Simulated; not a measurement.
# B3Nd3Pt6, PBE: a self-consistent calculation at fixed positions

Program: an electronic-structure code (development build), plane waves with its own PAW datasets. The cell is a slab in vacuum. It was generated, and needn't be a real material.

## Input

Lengths are in Å, energies in eV and positions fractional. Keys for the starting density, mixing and convergence are left out.

```yaml
crystal:
  lattice:
    - [5.543677, 0.0, 0.0]
    - [-0.218117, 7.715257, 0.0]
    - [0.0, 0.0, 16.824534]
  atoms:
    - { symbol: B, position: [0.791303, 0.466693, 0.158726] }
    - { symbol: B, position: [0.546925, 0.859081, 0.042211] }
    - { symbol: B, position: [0.041697, 0.162575, 0.021029] }
    - { symbol: Nd, position: [0.752406, 0.997613, 0.145195] }
    - { symbol: Nd, position: [0.52535, 0.319011, 0.030529] }
    - { symbol: Nd, position: [0.066326, 0.669782, 0.033949] }
    - { symbol: Pt, position: [0.336763, 0.995407, 0.251744] }
    - { symbol: Pt, position: [0.522738, 0.267334, 0.195798] }
    - { symbol: Pt, position: [0.544318, 0.69182, 0.117187] }
    - { symbol: Pt, position: [0.279468, 0.963777, 0.097046] }
    - { symbol: Pt, position: [0.048793, 0.32396, 0.10992] }
    - { symbol: Pt, position: [0.046993, 0.676802, 0.22279] }
kpoints:
  mp_grid: { grid: [3, 3, 1], shift: [0.5, 0.5, 0.0] }
magnetization:
  spin_polarized: false
scf:
  occupations: { method: fermi_dirac }
  lower_state_search: "off"
hamiltonian:
  pseudopotentials: { kind: paw }
  xc: pbe
basis:
  ecutwfc: 420
```

## Result

- Free energy: -97589.9935 eV per cell, -8132.4995 eV per atom (its zero depends on the PAW datasets)
- Energy extrapolated to zero smearing: -97589.0346 eV per cell
- Valence electrons: 159
- k-points at the start of the run: 5
- Spin: not polarised

Electrons near each atom are the smooth valence density's integral over a sphere (radii in Å: B 1.15, Nd 1.40, Pt 1.40). The spheres may overlap, only waves up to 11 Å⁻¹ are summed, and the values aren't ionic charges.

| Atom | Electrons |
|---|---|
| B 1 | 2.87 |
| B 2 | 3.55 |
| B 3 | 2.69 |
| Nd 4 | 11.90 |
| Nd 5 | 11.58 |
| Nd 6 | 11.59 |
| Pt 7 | 16.91 |
| Pt 8 | 17.08 |
| Pt 9 | 17.37 |
| Pt 10 | 17.36 |
| Pt 11 | 17.30 |
| Pt 12 | 16.69 |

Long-wave Fourier components of the smooth valence density, as the integral over the cell of the density times exp(-iG·r), in electrons:

| h k l | d, Å | Re | Im |
|---|---|---|---|
| 0 0 1 | 16.825 | 92.1 | -105 |
| 0 0 2 | 8.412 | -11.6 | -91.4 |
| 0 1 0 | 7.715 | 12.1 | 2.26 |
| 0 1 1 | 7.013 | 2.44 | -14.3 |
| 0 1 -1 | 7.013 | -3.11 | 12.8 |
| 0 1 2 | 5.686 | -13.0 | -5.93 |
| 0 1 -2 | 5.686 | -11.9 | 1.32 |
| 0 0 3 | 5.608 | -31.4 | -23.9 |
| 1 0 0 | 5.542 | -11.4 | -20.3 |
| 1 0 1 | 5.263 | -18.7 | 2.25 |
| 1 0 -1 | 5.263 | 9.44 | -16.8 |
| 1 0 2 | 4.628 | 2.03 | 10.8 |
| 1 0 -2 | 4.628 | 8.06 | -2.89 |
| 1 -1 0 | 4.562 | -22.5 | -27.9 |

This state isn't known to be the ground state. Spin polarisation was switched off, and a magnetic state may lie much lower.
